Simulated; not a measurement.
# Cr4O6, r2SCAN: a self-consistent calculation at fixed positions

Program: an electronic-structure code (development build), plane waves with its own PAW datasets. The cell is strained, with displaced atoms. It was generated, and needn't be a real material.

## Input

Lengths are in Å, energies in eV and positions fractional. Keys for the starting density, mixing and convergence are left out.

```yaml
crystal:
  lattice:
    - [5.20906027, -0.04601527, 0.05997509]
    - [2.95009693, 4.1981107, -0.02274195]
    - [3.0197997, 1.46024995, 3.97048208]
  atoms:
    - { symbol: Cr, position: [0.0926172, 0.10479515, 0.10478501] }
    - { symbol: Cr, position: [0.40644368, 0.40313563, 0.39360184] }
    - { symbol: Cr, position: [0.89788123, 0.89792591, 0.89984169] }
    - { symbol: Cr, position: [0.59182818, 0.60206636, 0.60616346] }
    - { symbol: O, position: [0.69350922, 0.81376743, 0.23971724] }
    - { symbol: O, position: [0.24528876, 0.69594493, 0.80751979] }
    - { symbol: O, position: [0.78877515, 0.2561159, 0.70207707] }
    - { symbol: O, position: [0.31199131, 0.20670628, 0.73897163] }
    - { symbol: O, position: [0.76062479, 0.29138151, 0.18982864] }
    - { symbol: O, position: [0.20054625, 0.75957866, 0.28712374] }
kpoints:
  mp_grid: { grid: [5, 5, 5], shift: [0.0, 0.5, 0.5] }
magnetization:
  spin_polarized: false
scf:
  occupations: { method: fermi_dirac }
  lower_state_search: "off"
hamiltonian:
  pseudopotentials: { kind: paw }
  xc: r2scan
total_charge: 2
basis:
  ecutwfc: 500
```

## Result

- Free energy: -16936.7357 eV per cell, -1693.6736 eV per atom (its zero depends on the PAW datasets)
- Energy extrapolated to zero smearing: -16936.6708 eV per cell
- Valence electrons: 90
- k-points at the start of the run: 63
- Spin: not polarised

Electrons near each atom are the smooth valence density's integral over a sphere (radii in Å: Cr 1.40, O 0.95). The spheres may overlap, only waves up to 11 Å⁻¹ are summed, and the values aren't ionic charges.

| Atom | Electrons |
|---|---|
| Cr 1 | 19.63 |
| Cr 2 | 19.21 |
| Cr 3 | 19.48 |
| Cr 4 | 19.19 |
| O 5 | 6.70 |
| O 6 | 6.87 |
| O 7 | 6.66 |
| O 8 | 6.62 |
| O 9 | 7.02 |
| O 10 | 6.70 |

Long-wave Fourier components of the smooth valence density, as its integral over the cell times exp(-iG·r), in electrons:

| h k l | d, Å | Re | Im |
|---|---|---|---|
| 1 1 1 | 4.377 | -0.78 | -0.11 |
| 0 1 0 | 3.971 | 0.14 | -0.20 |
| 0 0 1 | 3.955 | 1.27 | -0.31 |
| 1 0 0 | 3.941 | -0.80 | 0.56 |
| 1 0 1 | 3.588 | 21.7 | -0.16 |
| 1 1 0 | 3.485 | 22.4 | 0.88 |
| 0 1 1 | 3.452 | 20.1 | -0.79 |
| 2 1 1 | 2.588 | -33.6 | -0.53 |
| 1 1 2 | 2.583 | -34.8 | 0.00 |
| 1 2 1 | 2.552 | -34.3 | 0.17 |
| 0 1 -1 | 2.420 | 23.7 | 1.57 |
| 1 -1 0 | 2.402 | 23.1 | 1.05 |
| 1 0 -1 | 2.364 | 24.2 | 1.53 |
| 2 1 2 | 2.257 | -0.49 | -0.45 |

This state isn't known to be the ground state.
